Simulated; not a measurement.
# Nd2Ga4, PBE: a self-consistent calculation at fixed positions

Program: an electronic-structure code (development build), plane waves with its own PAW datasets. The cell matches entry 1522483 of the Crystallography Open Database, at 0.994 times its volume per atom.

## Input

Lengths are in Å, energies in eV and positions fractional. Keys for the starting density, mixing and convergence are left out.

```yaml
crystal:
  lattice:
    - [4.26592992, 0.0, 0.0]
    - [-2.13296496, 3.69440508, 0.0]
    - [0.0, 0.0, 8.53185985]
  atoms:
    - { symbol: Nd, position: [0.0, 0.0, 0.0], spin: 3.0 }
    - { symbol: Nd, position: [0.0, 0.0, 0.5], spin: 3.0 }
    - { symbol: Ga, position: [0.3333, 0.6667, 0.25] }
    - { symbol: Ga, position: [0.3333, 0.6667, 0.75] }
    - { symbol: Ga, position: [0.6666, 0.3333, 0.25] }
    - { symbol: Ga, position: [0.6666, 0.3333, 0.75] }
kpoints:
  mp_grid: { grid: [5, 5, 2], shift: [0.0, 0.0, 0.5] }
magnetization:
  spin_polarized: true
scf:
  occupations: { method: fermi_dirac }
hamiltonian:
  pseudopotentials: { kind: paw }
  xc: pbe
basis:
  ecutwfc: 420
```

## Result

- Free energy: -29797.7630 eV per cell, -4966.2938 eV per atom (its zero depends on the PAW datasets)
- Energy extrapolated to zero smearing: -29797.6209 eV per cell
- Valence electrons: 80
- k-points at the start of the run: 25 (the crystal's symmetry wasn't imposed)
- Spin: collinear
- Total spin moment of the cell: about 6.9 μB

Electrons near each atom are the smooth valence density's integral over a sphere (radii in Å: Nd 1.40, Ga 1.40). The spheres may overlap, only waves up to 11 Å⁻¹ are summed, and the values aren't ionic charges. The spin moments are the program's own, from other spheres that don't overlap.

| Atom | Electrons | Spin moment, μB |
|---|---|---|
| Nd 1 | 11.49 | 3.29 |
| Nd 2 | 11.49 | 3.29 |
| Ga 3 | 12.25 | -0.01 |
| Ga 4 | 12.25 | -0.01 |
| Ga 5 | 12.25 | -0.01 |
| Ga 6 | 12.25 | -0.01 |

Long-wave Fourier components of the smooth valence density, as its integral over the cell times exp(-iG·r), in electrons:

| h k l | d, Å | Re | Im |
|---|---|---|---|
| 0 0 2 | 4.266 | -24.1 | 0.00 |
| 0 1 0 | 3.694 | -3.85 | 0.00 |
| 1 0 0 | 3.694 | -3.86 | -0.01 |
| 1 -1 0 | 3.694 | -3.86 | -0.01 |
| 0 1 2 | 2.793 | 29.3 | 0.00 |
| 0 1 -2 | 2.793 | 29.3 | 0.00 |
| 1 0 2 | 2.793 | 29.3 | 0.01 |
| 1 0 -2 | 2.793 | 29.3 | 0.01 |
| 1 -1 2 | 2.793 | 29.3 | 0.01 |
| 1 -1 -2 | 2.793 | 29.3 | 0.01 |
| 1 1 0 | 2.133 | 36.4 | 0.01 |
| 1 -2 0 | 2.133 | 36.4 | 0.01 |
| 0 0 4 | 2.133 | 36.4 | 0.00 |
| 2 -1 0 | 2.133 | 36.4 | 0.02 |

This state isn't known to be the ground state. An open f shell has many self-consistent states, and a run often ends in a higher one.
